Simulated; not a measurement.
# Be2Si, a composed functional: a self-consistent calculation at fixed positions

Program: an electronic-structure code (development build), plane waves with its own PAW datasets. The cell is a known structure type with other elements put in, at an estimated volume, with no exact symmetry. It was generated, and needn't be a real material.

## Input

Lengths are in Å, energies in eV and positions fractional. Keys for the starting density, mixing and convergence are left out.

```yaml
crystal:
  lattice:
    - [-0.01367237, 2.7639123, 2.7531637]
    - [2.71155453, -0.01700845, 2.75649979]
    - [2.69042396, 2.74611882, 0.00412212]
  atoms:
    - { symbol: Be, position: [0.25291, 0.24629, 0.251638] }
    - { symbol: Be, position: [0.738899, 0.747514, 0.771083] }
    - { symbol: Si, position: [0.004696, 2.3e-05, 0.00317] }
kpoints:
  mp_grid: { grid: [6, 6, 6], shift: [0.5, 0.5, 0.5] }
magnetization:
  spin_polarized: false
scf:
  occupations: { method: gaussian, width: 0.0222 }
  lower_state_search: "off"
hamiltonian:
  pseudopotentials: { kind: paw }
  xc: { exchange: { b88: 0.55, slater: 0.45 }, correlation: lda }
basis:
  ecutwfc: 420
```

## Result

- Free energy: -817.3563 eV per cell, -272.4521 eV per atom (its zero depends on the PAW datasets)
- Energy extrapolated to zero smearing: -817.3562 eV per cell
- Valence electrons: 8
- k-points at the start of the run: 108
- Spin: not polarised

Electrons near each atom are the smooth valence density's integral over a sphere (radii in Å: Be 1.31, Si 1.40). The spheres may overlap, only waves up to 11 Å⁻¹ are summed, and the values aren't ionic charges.

| Atom | Electrons |
|---|---|
| Be 1 | 1.80 |
| Be 2 | 1.80 |
| Si 3 | 3.60 |

Long-wave Fourier components of the smooth valence density, as its integral over the cell times exp(-iG·r), in electrons:

| h k l | d, Å | Re | Im |
|---|---|---|---|
| 0 1 0 | 3.181 | 1.34 | 0.00 |
| 1 0 0 | 3.176 | 1.27 | -0.05 |
| 1 1 1 | 3.155 | 1.26 | -0.07 |
| 0 0 1 | 3.148 | 1.38 | -0.03 |
| 1 0 1 | 2.763 | 0.05 | -0.01 |
| 1 1 0 | 2.753 | 0.06 | -0.08 |
| 0 1 1 | 2.708 | 0.06 | 0.03 |
| 2 1 1 | 1.950 | -0.02 | 0.01 |
| 0 1 -1 | 1.950 | 0.02 | 0.01 |
| 1 -1 0 | 1.946 | -0.03 | 0.00 |
| 1 2 1 | 1.933 | -0.04 | 0.01 |
| 1 0 -1 | 1.928 | -0.04 | 0.01 |
| 1 1 2 | 1.922 | -0.04 | 0.00 |
| 1 -1 1 | 1.669 | -0.23 | 0.01 |

This state isn't known to be the ground state.
